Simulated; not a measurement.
# S2N8Pd4, r2SCAN: a self-consistent calculation at fixed positions

Program: an electronic-structure code (development build), plane waves with its own PAW datasets. The cell is a known structure type with other elements put in, at an estimated volume. It was generated, and needn't be a real material.

## Input

Lengths are in Å, energies in eV and positions fractional. Keys for the starting density, mixing and convergence are left out.

```yaml
crystal:
  lattice:
    - [-5.60798135, 0.0, 0.0]
    - [2.80399117, 0.0, 4.94607351]
    - [2.80399117, 6.1280453, 0.0]
  atoms:
    - { symbol: S, position: [0.125, 0.25, 0.25] }
    - { symbol: S, position: [0.875, 0.75, 0.75] }
    - { symbol: "N", position: [0.2875, 0.4224, 0.1142] }
    - { symbol: "N", position: [0.1349, 0.4224, 0.3858] }
    - { symbol: "N", position: [0.2509, 0.0776, 0.3858] }
    - { symbol: "N", position: [0.8267, 0.0776, 0.1142] }
    - { symbol: "N", position: [0.7125, 0.5776, 0.8858] }
    - { symbol: "N", position: [0.8651, 0.5776, 0.6142] }
    - { symbol: "N", position: [0.7491, 0.9224, 0.6142] }
    - { symbol: "N", position: [0.1733, 0.9224, 0.8858] }
    - { symbol: Pd, position: [0.4437, 0.8874, 0.25] }
    - { symbol: Pd, position: [0.8063, 0.6126, 0.25] }
    - { symbol: Pd, position: [0.5563, 0.1126, 0.75] }
    - { symbol: Pd, position: [0.1937, 0.3874, 0.75] }
kpoints:
  mp_grid: { grid: [4, 4, 3], shift: [0.0, 0.0, 0.5] }
magnetization:
  spin_polarized: false
scf:
  occupations: { method: gaussian, width: 0.0176 }
  lower_state_search: "off"
hamiltonian:
  pseudopotentials: { kind: paw }
  xc: r2scan
basis:
  ecutwfc: 500
```

## Result

- Free energy: -32813.6232 eV per cell, -2343.8302 eV per atom (its zero depends on the PAW datasets)
- Energy extrapolated to zero smearing: -32813.6231 eV per cell
- Valence electrons: 124
- k-points at the start of the run: 17
- Spin: not polarised

Electrons near each atom are the smooth valence density's integral over a sphere (radii in Å: S 1.32, N 1.02, Pd 1.40). The spheres may overlap, only waves up to 11 Å⁻¹ are summed, and the values aren't ionic charges.

| Atom | Electrons |
|---|---|
| S 1 | 10.25 |
| S 2 | 10.25 |
| N 3 | 5.20 |
| N 4 | 5.20 |
| N 5 | 5.20 |
| N 6 | 5.20 |
| N 7 | 5.20 |
| N 8 | 5.20 |
| N 9 | 5.20 |
| N 10 | 5.20 |
| Pd 11 | 16.92 |
| Pd 12 | 16.92 |
| Pd 13 | 16.92 |
| Pd 14 | 16.92 |

Long-wave Fourier components of the smooth valence density, as its integral over the cell times exp(-iG·r), in electrons:

| h k l | d, Å | Re | Im |
|---|---|---|---|
| 1 0 0 | 4.533 | -4.27 | 0.00 |
| 1 0 -1 | 4.533 | -4.27 | 0.00 |
| 1 -1 0 | 4.533 | -4.27 | 0.00 |
| 1 -1 -1 | 4.533 | 4.27 | 0.00 |
| 0 1 1 | 3.849 | 18.8 | 0.00 |
| 0 1 -1 | 3.849 | -18.8 | 0.00 |
| 1 0 -2 | 3.132 | -0.17 | 0.00 |
| 1 -1 -2 | 3.132 | -0.17 | 0.00 |
| 1 0 1 | 3.132 | -0.17 | 0.00 |
| 1 -1 1 | 3.132 | 0.17 | 0.00 |
| 0 0 2 | 3.064 | -48.3 | 0.00 |
| 1 1 0 | 2.769 | -37.6 | 0.00 |
| 1 -2 0 | 2.769 | -37.6 | 0.00 |
| 1 -2 -1 | 2.769 | -37.6 | 0.00 |

This state isn't known to be the ground state.
